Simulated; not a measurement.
# Au2Ag2Te8, PBE: a self-consistent calculation at fixed positions

Program: an electronic-structure code (development build), plane waves with its own PAW datasets. The cell is strained, with displaced atoms. It was generated, and needn't be a real material.

## Input

Lengths are in Å, energies in eV and positions fractional. Keys for the starting density, mixing and convergence are left out.

```yaml
crystal:
  lattice:
    - [-3.17826, 0.011031, 8.34873]
    - [0.013763, 4.387196, 0.01108]
    - [-9.027037, -0.027465, 0.080381]
  atoms:
    - { symbol: Au, position: [0.009575, 0.002854, 0.991894] }
    - { symbol: Au, position: [0.505097, 0.984173, 0.501063] }
    - { symbol: Ag, position: [0.248422, 0.407437, 0.246902] }
    - { symbol: Ag, position: [0.75452, 0.568634, 0.749652] }
    - { symbol: Te, position: [0.995357, 0.021706, 0.692993] }
    - { symbol: Te, position: [0.503644, 0.028578, 0.805062] }
    - { symbol: Te, position: [0.987526, 0.955763, 0.297906] }
    - { symbol: Te, position: [0.499698, 0.993016, 0.197411] }
    - { symbol: Te, position: [0.238504, 0.440622, 0.953815] }
    - { symbol: Te, position: [0.268389, 0.425572, 0.540468] }
    - { symbol: Te, position: [0.763523, 0.566378, 0.039107] }
    - { symbol: Te, position: [0.724326, 0.600567, 0.452827] }
kpoints:
  mp_grid: { grid: [2, 4, 2], shift: [0.0, 0.0, 0.5] }
magnetization:
  spin_polarized: false
scf:
  occupations: { method: fermi_dirac }
  lower_state_search: "off"
hamiltonian:
  pseudopotentials: { kind: paw }
  xc: pbe
basis:
  ecutwfc: 420
```

## Result

- Free energy: -97319.4771 eV per cell, -8109.9564 eV per atom (its zero depends on the PAW datasets)
- Energy extrapolated to zero smearing: -97319.4122 eV per cell
- Valence electrons: 204
- k-points at the start of the run: 8
- Spin: not polarised

Electrons near each atom are the smooth valence density's integral over a sphere (radii in Å: Au 1.40, Ag 1.40, Te 1.40). The spheres may overlap, only waves up to 11 Å⁻¹ are summed, and the values aren't ionic charges.

| Atom | Electrons |
|---|---|
| Au 1 | 17.85 |
| Au 2 | 17.95 |
| Ag 3 | 18.09 |
| Ag 4 | 18.09 |
| Te 5 | 14.02 |
| Te 6 | 14.03 |
| Te 7 | 14.07 |
| Te 8 | 14.02 |
| Te 9 | 14.06 |
| Te 10 | 14.04 |
| Te 11 | 14.03 |
| Te 12 | 14.17 |

Long-wave Fourier components of the smooth valence density, as its integral over the cell times exp(-iG·r), in electrons:

| h k l | d, Å | Re | Im |
|---|---|---|---|
| 0 0 1 | 8.408 | 0.60 | 0.71 |
| 1 0 0 | 8.320 | -1.11 | 1.27 |
| 1 0 1 | 7.416 | 2.41 | -0.75 |
| 1 0 -1 | 5.064 | 38.4 | -2.87 |
| 1 0 2 | 4.463 | -3.25 | -1.84 |
| 2 0 1 | 4.423 | -0.97 | 0.04 |
| 0 1 0 | 4.387 | 7.50 | 1.39 |
| 0 0 2 | 4.204 | 2.00 | 1.61 |
| 2 0 0 | 4.160 | -0.32 | -0.83 |
| 0 1 -1 | 3.902 | 0.46 | -2.94 |
| 1 1 0 | 3.889 | -34.4 | 2.29 |
| 0 1 1 | 3.877 | -3.46 | -4.41 |
| 1 -1 0 | 3.873 | 34.7 | 0.06 |
| 1 -1 1 | 3.780 | 20.1 | -6.29 |

This state isn't known to be the ground state.
